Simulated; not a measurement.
# Al3Y3Ge2Ni, r2SCAN with spin-orbit coupling: a self-consistent calculation at fixed positions

Program: an electronic-structure code (development build), plane waves with its own PAW datasets. The cell matches entry 9017346 of the Crystallography Open Database, at 1.039 times its volume per atom.

## Input

Lengths are in Å, energies in eV and positions fractional. Keys for the starting density, mixing and convergence are left out.

```yaml
crystal:
  lattice:
    - [7.037859, 0.0, 0.0]
    - [0.0, 7.037859, 0.0]
    - [0.0, 0.0, 4.210196]
  atoms:
    - { symbol: Al, position: [0.2268, 0.0, 0.5] }
    - { symbol: Al, position: [0.7732, 0.7732, 0.5] }
    - { symbol: Al, position: [0.0, 0.2268, 0.5] }
    - { symbol: "Y", position: [0.5963, 0.0, 0.0] }
    - { symbol: "Y", position: [0.4037, 0.4037, 0.0] }
    - { symbol: "Y", position: [0.0, 0.5963, 0.0] }
    - { symbol: Ge, position: [0.33333, 0.66667, 0.5] }
    - { symbol: Ge, position: [0.66667, 0.33333, 0.5] }
    - { symbol: Ni, position: [0.0, 0.0, 0.0] }
kpoints:
  mp_grid: { grid: [3, 3, 4], shift: [0.0, 0.0, 0.0] }
magnetization:
  noncollinear: true
  spin_orbit: true
scf:
  occupations: { method: fermi_dirac, width: 0.1408 }
hamiltonian:
  pseudopotentials: { kind: paw_fr }
  xc: r2scan
basis:
  ecutwfc: 500
```

## Result

- Free energy: -27630.5381 eV per cell, -3070.0598 eV per atom (its zero depends on the PAW datasets)
- Energy extrapolated to zero smearing: -27630.3250 eV per cell
- Valence electrons: 88
- k-points at the start of the run: 12
- Spin: spinor wavefunctions, with every site's spin moment under 0.01 μB

Electrons near each atom are the smooth valence density's integral over a sphere (radii in Å: Al 1.40, Y 1.40, Ge 1.40, Ni 1.38). The spheres may overlap, only waves up to 11 Å⁻¹ are summed, and the values aren't ionic charges.

| Atom | Electrons |
|---|---|
| Al 1 | 2.19 |
| Al 2 | 1.99 |
| Al 3 | 2.19 |
| Y 4 | 8.86 |
| Y 5 | 8.92 |
| Y 6 | 8.86 |
| Ge 7 | 13.00 |
| Ge 8 | 13.00 |
| Ni 9 | 17.47 |

Long-wave Fourier components of the smooth valence density, as the integral over the cell of the density times exp(-iG·r), in electrons:

| h k l | d, Å | Re | Im |
|---|---|---|---|
| 0 1 0 | 7.038 | 1.02 | 0.04 |
| 1 0 0 | 7.038 | 1.02 | 0.04 |
| 1 1 0 | 4.976 | 28.9 | 13.8 |
| 1 -1 0 | 4.976 | 1.24 | 0.00 |
| 0 0 1 | 4.210 | 10.2 | 0.00 |
| 0 1 1 | 3.613 | 20.2 | 0.07 |
| 0 1 -1 | 3.613 | 20.2 | 0.07 |
| 1 0 1 | 3.613 | 20.2 | 0.07 |
| 1 0 -1 | 3.613 | 20.2 | 0.07 |
| 0 2 0 | 3.519 | 13.6 | 0.00 |
| 2 0 0 | 3.519 | 13.6 | 0.00 |
| 1 1 1 | 3.214 | -12.8 | 12.8 |
| 1 1 -1 | 3.214 | -12.8 | 12.8 |
| 1 -1 1 | 3.214 | 19.8 | 0.00 |

This state isn't known to be the ground state.
